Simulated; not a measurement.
# Cd3Cu, PBE: a self-consistent calculation at fixed positions

Program: an electronic-structure code (development build), plane waves with its own PAW datasets. The cell is a known structure type with other elements put in, at an estimated volume. It was generated, and needn't be a real material.

## Input

Lengths are in Å, energies in eV and positions fractional. Keys for the starting density, mixing and convergence are left out.

```yaml
crystal:
  lattice:
    - [4.146056, 0.0, 0.0]
    - [0.0, 4.146056, 0.0]
    - [0.0, 0.0, 4.146056]
  atoms:
    - { symbol: Cd, position: [0.0, 0.5, 0.5] }
    - { symbol: Cd, position: [0.5, 0.0, 0.5] }
    - { symbol: Cd, position: [0.5, 0.5, 0.0] }
    - { symbol: Cu, position: [0.0, 0.0, 0.0] }
kpoints:
  mp_grid: { grid: [4, 4, 4], shift: [0.5, 0.5, 0.5] }
magnetization:
  spin_polarized: false
scf:
  occupations: { method: gaussian, width: 0.0394 }
  lower_state_search: "off"
hamiltonian:
  pseudopotentials: { kind: paw }
  xc: pbe
basis:
  ecutwfc: 420
```

## Result

- Free energy: -31387.8340 eV per cell, -7846.9585 eV per atom (its zero depends on the PAW datasets)
- Energy extrapolated to zero smearing: -31387.8270 eV per cell
- Valence electrons: 79
- k-points at the start of the run: 4
- Spin: not polarised

Electrons near each atom are the smooth valence density's integral over a sphere (radii in Å: Cd 1.40, Cu 1.40). The spheres may overlap, only waves up to 11 Å⁻¹ are summed, and the values aren't ionic charges.

| Atom | Electrons |
|---|---|
| Cd 1 | 18.88 |
| Cd 2 | 18.88 |
| Cd 3 | 18.88 |
| Cu 4 | 18.33 |

Long-wave Fourier components of the smooth valence density, as its integral over the cell times exp(-iG·r), in electrons:

| h k l | d, Å | Re | Im |
|---|---|---|---|
| 0 0 1 | 4.146 | 0.40 | 0.00 |
| 0 1 0 | 4.146 | 0.40 | 0.00 |
| 1 0 0 | 4.146 | 0.40 | 0.00 |
| 0 1 1 | 2.932 | 1.17 | 0.00 |
| 0 1 -1 | 2.932 | 1.17 | 0.00 |
| 1 0 1 | 2.932 | 1.17 | 0.00 |
| 1 0 -1 | 2.932 | 1.17 | 0.00 |
| 1 1 0 | 2.932 | 1.17 | 0.00 |
| 1 -1 0 | 2.932 | 1.17 | 0.00 |
| 1 1 1 | 2.394 | 46.5 | 0.00 |
| 1 1 -1 | 2.394 | 46.5 | 0.00 |
| 1 -1 1 | 2.394 | 46.5 | 0.00 |
| 1 -1 -1 | 2.394 | 46.5 | 0.00 |
| 0 0 2 | 2.073 | 40.5 | 0.00 |

This state isn't known to be the ground state.
